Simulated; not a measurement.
# Pd2Ga2Ir2, PBE: a self-consistent calculation at fixed positions

Program: an electronic-structure code (development build), plane waves with its own PAW datasets. The cell is a known structure type with other elements put in, at an estimated volume. It was generated, and needn't be a real material.

## Input

Lengths are in Å, energies in eV and positions fractional. Keys for the starting density, mixing and convergence are left out.

```yaml
crystal:
  lattice:
    - [3.147063, 0.0, 0.0]
    - [0.0, 3.147063, 0.0]
    - [0.0, 0.0, 7.935146]
  atoms:
    - { symbol: Pd, position: [0.75, 0.75, 0.73063] }
    - { symbol: Pd, position: [0.25, 0.25, 0.26937] }
    - { symbol: Ga, position: [0.25, 0.25, 0.9146] }
    - { symbol: Ga, position: [0.75, 0.75, 0.0854] }
    - { symbol: Ir, position: [0.75, 0.75, 0.4152] }
    - { symbol: Ir, position: [0.25, 0.25, 0.5848] }
kpoints:
  mp_grid: { grid: [6, 6, 3], shift: [0.5, 0.5, 0.5] }
magnetization:
  spin_polarized: false
scf:
  occupations: { method: fermi_dirac }
  lower_state_search: "off"
hamiltonian:
  pseudopotentials: { kind: paw }
  xc: pbe
basis:
  ecutwfc: 420
```

## Result

- Free energy: -45379.9744 eV per cell, -7563.3291 eV per atom (its zero depends on the PAW datasets)
- Energy extrapolated to zero smearing: -45379.9105 eV per cell
- Valence electrons: 96
- k-points at the start of the run: 12
- Spin: not polarised

Electrons near each atom are the smooth valence density's integral over a sphere (radii in Å: Pd 1.40, Ga 1.40, Ir 1.40). The spheres may overlap, only waves up to 11 Å⁻¹ are summed, and the values aren't ionic charges.

| Atom | Electrons |
|---|---|
| Pd 1 | 17.96 |
| Pd 2 | 17.96 |
| Ga 3 | 12.43 |
| Ga 4 | 12.43 |
| Ir 5 | 16.51 |
| Ir 6 | 16.51 |

Long-wave Fourier components of the smooth valence density, as its integral over the cell times exp(-iG·r), in electrons:

| h k l | d, Å | Re | Im |
|---|---|---|---|
| 0 0 1 | 7.935 | -10.1 | 0.00 |
| 0 0 2 | 3.968 | -5.11 | 0.00 |
| 0 1 1 | 2.925 | -3.63 | 0.00 |
| 0 1 -1 | 2.925 | 3.63 | 0.00 |
| 1 0 1 | 2.925 | -3.63 | 0.00 |
| 1 0 -1 | 2.925 | 3.63 | 0.00 |
| 0 0 3 | 2.645 | 7.23 | 0.00 |
| 0 1 2 | 2.466 | 4.93 | 0.00 |
| 0 1 -2 | 2.466 | -4.93 | 0.00 |
| 1 0 2 | 2.466 | 4.93 | 0.00 |
| 1 0 -2 | 2.466 | -4.93 | 0.00 |
| 1 1 0 | 2.225 | -45.7 | 0.00 |
| 1 -1 0 | 2.225 | 45.7 | 0.00 |
| 1 1 1 | 2.143 | 0.40 | 0.00 |

This state isn't known to be the ground state.
